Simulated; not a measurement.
# Cd2Cs2Y2Se6, LDA with spin-orbit coupling: a self-consistent calculation at fixed positions

Program: an electronic-structure code (development build), plane waves with its own PAW datasets. The cell is a known structure type with other elements put in, at an estimated volume. It was generated, and needn't be a real material.

## Input

Lengths are in Å, energies in eV and positions fractional. Keys for the starting density, mixing and convergence are left out.

```yaml
crystal:
  lattice:
    - [4.203321, 0.0, 0.0]
    - [2.101661, -7.883343, 0.0]
    - [0.0, 0.0, -10.946792]
  atoms:
    - { symbol: Cd, position: [0.45284, 0.09432, 0.75] }
    - { symbol: Cd, position: [0.54716, 0.90568, 0.25] }
    - { symbol: Cs, position: [0.74367, 0.51266, 0.75] }
    - { symbol: Cs, position: [0.25633, 0.48734, 0.25] }
    - { symbol: "Y", position: [0.0, 0.0, 0.0] }
    - { symbol: "Y", position: [0.0, 0.0, 0.5] }
    - { symbol: Se, position: [0.3784, 0.2432, 0.95839] }
    - { symbol: Se, position: [0.6216, 0.7568, 0.45839] }
    - { symbol: Se, position: [0.6216, 0.7568, 0.04161] }
    - { symbol: Se, position: [0.3784, 0.2432, 0.54161] }
    - { symbol: Se, position: [0.06009, 0.87982, 0.75] }
    - { symbol: Se, position: [0.93991, 0.12018, 0.25] }
kpoints:
  mp_grid: { grid: [5, 3, 2], shift: [0.0, 0.5, 0.5] }
magnetization:
  noncollinear: true
  spin_orbit: true
scf:
  occupations: { method: fermi_dirac }
hamiltonian:
  pseudopotentials: { kind: paw_fr }
  xc: lda
basis:
  ecutwfc: 420
```

## Result

- Free energy: -67068.5880 eV per cell, -5589.0490 eV per atom (its zero depends on the PAW datasets)
- Energy extrapolated to zero smearing: -67068.5880 eV per cell
- Valence electrons: 176
- k-points at the start of the run: 8
- Spin: spinor wavefunctions, with every site's spin moment under 0.01 μB

Electrons near each atom are the smooth valence density's integral over a sphere (radii in Å: Cd 1.40, Cs 1.40, Y 1.40, Se 1.40). The spheres may overlap, only waves up to 11 Å⁻¹ are summed, and the values aren't ionic charges.

| Atom | Electrons |
|---|---|
| Cd 1 | 18.90 |
| Cd 2 | 18.90 |
| Cs 3 | 6.68 |
| Cs 4 | 6.68 |
| Y 5 | 8.81 |
| Y 6 | 8.81 |
| Se 7 | 15.07 |
| Se 8 | 15.07 |
| Se 9 | 15.07 |
| Se 10 | 15.07 |
| Se 11 | 15.08 |
| Se 12 | 15.08 |

Long-wave Fourier components of the smooth valence density, as its integral over the cell times exp(-iG·r), in electrons:

| h k l | d, Å | Re | Im |
|---|---|---|---|
| 0 1 0 | 7.883 | 59.7 | 0.00 |
| 0 1 1 | 6.397 | 14.2 | 0.00 |
| 0 1 -1 | 6.397 | -14.2 | 0.00 |
| 0 0 2 | 5.473 | -9.63 | 0.00 |
| 0 1 2 | 4.496 | -19.3 | 0.00 |
| 0 1 -2 | 4.496 | -19.3 | 0.00 |
| 1 0 0 | 4.061 | -30.1 | 0.00 |
| 1 1 0 | 4.061 | -30.1 | 0.00 |
| 0 2 0 | 3.942 | -14.8 | 0.00 |
| 1 0 1 | 3.808 | 18.3 | 0.00 |
| 1 0 -1 | 3.808 | -18.3 | 0.00 |
| 1 1 1 | 3.808 | -18.3 | 0.00 |
| 1 1 -1 | 3.808 | 18.3 | 0.00 |
| 0 2 1 | 3.709 | 5.85 | 0.00 |

This state isn't known to be the ground state.
